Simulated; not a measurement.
# Pt4Sn4, a composed functional: a self-consistent calculation at fixed positions

Program: an electronic-structure code (development build), plane waves with its own PAW datasets. The cell is a known structure type with other elements put in, then strained and with its atoms displaced. It was generated, and needn't be a real material.

## Input

Lengths are in Å, energies in eV and positions fractional. Keys for the starting density, mixing and convergence are left out.

```yaml
crystal:
  lattice:
    - [5.954165, -0.037661, 0.055868]
    - [-0.024346, 3.991405, 0.023055]
    - [0.059434, 0.03794, 6.681621]
  atoms:
    - { symbol: Pt, position: [0.004728, 0.163103, 0.193625] }
    - { symbol: Pt, position: [0.487419, 0.76716, 0.669169] }
    - { symbol: Pt, position: [0.490285, 0.250463, 0.331323] }
    - { symbol: Pt, position: [0.987856, 0.723807, 0.801587] }
    - { symbol: Sn, position: [0.146858, 0.287336, 0.567918] }
    - { symbol: Sn, position: [0.32854, 0.761362, 0.091715] }
    - { symbol: Sn, position: [0.698032, 0.248306, 0.937473] }
    - { symbol: Sn, position: [0.852296, 0.746305, 0.398058] }
kpoints:
  mp_grid: { grid: [3, 5, 3], shift: [0.0, 0.5, 0.5] }
magnetization:
  spin_polarized: false
scf:
  occupations: { method: fermi_dirac }
  lower_state_search: "off"
hamiltonian:
  pseudopotentials: { kind: paw }
  xc: { exchange: { b88: 0.48, rpw86: 0.52 }, correlation: lyp }
basis:
  ecutwfc: 420
```

## Result

- Free energy: -74498.5974 eV per cell, -9312.3247 eV per atom (its zero depends on the PAW datasets)
- Energy extrapolated to zero smearing: -74498.5439 eV per cell
- Valence electrons: 128
- k-points at the start of the run: 23
- Spin: not polarised

Electrons near each atom are the smooth valence density's integral over a sphere (radii in Å: Pt 1.40, Sn 1.40). The spheres may overlap, only waves up to 11 Å⁻¹ are summed, and the values aren't ionic charges.

| Atom | Electrons |
|---|---|
| Pt 1 | 17.35 |
| Pt 2 | 16.88 |
| Pt 3 | 17.05 |
| Pt 4 | 17.07 |
| Sn 5 | 12.55 |
| Sn 6 | 12.39 |
| Sn 7 | 12.40 |
| Sn 8 | 12.63 |

Long-wave Fourier components of the smooth valence density, as its integral over the cell times exp(-iG·r), in electrons:

| h k l | d, Å | Re | Im |
|---|---|---|---|
| 0 0 1 | 6.680 | -4.40 | -4.00 |
| 1 0 0 | 5.953 | 4.81 | -0.64 |
| 1 0 1 | 4.486 | 3.44 | 3.88 |
| 1 0 -1 | 4.404 | 6.53 | 3.10 |
| 0 1 0 | 3.991 | 4.45 | 1.93 |
| 0 1 1 | 3.444 | -21.3 | -7.53 |
| 0 1 -1 | 3.409 | 28.4 | 7.98 |
| 0 0 2 | 3.340 | -12.9 | -0.54 |
| 1 -1 0 | 3.334 | 0.09 | 0.15 |
| 1 1 0 | 3.296 | 2.52 | 0.96 |
| 1 -1 1 | 2.984 | -23.5 | -10.9 |
| 1 -1 -1 | 2.983 | -18.0 | 8.08 |
| 1 1 1 | 2.979 | 27.2 | -9.08 |
| 2 0 0 | 2.977 | 27.6 | 5.90 |

This state isn't known to be the ground state.
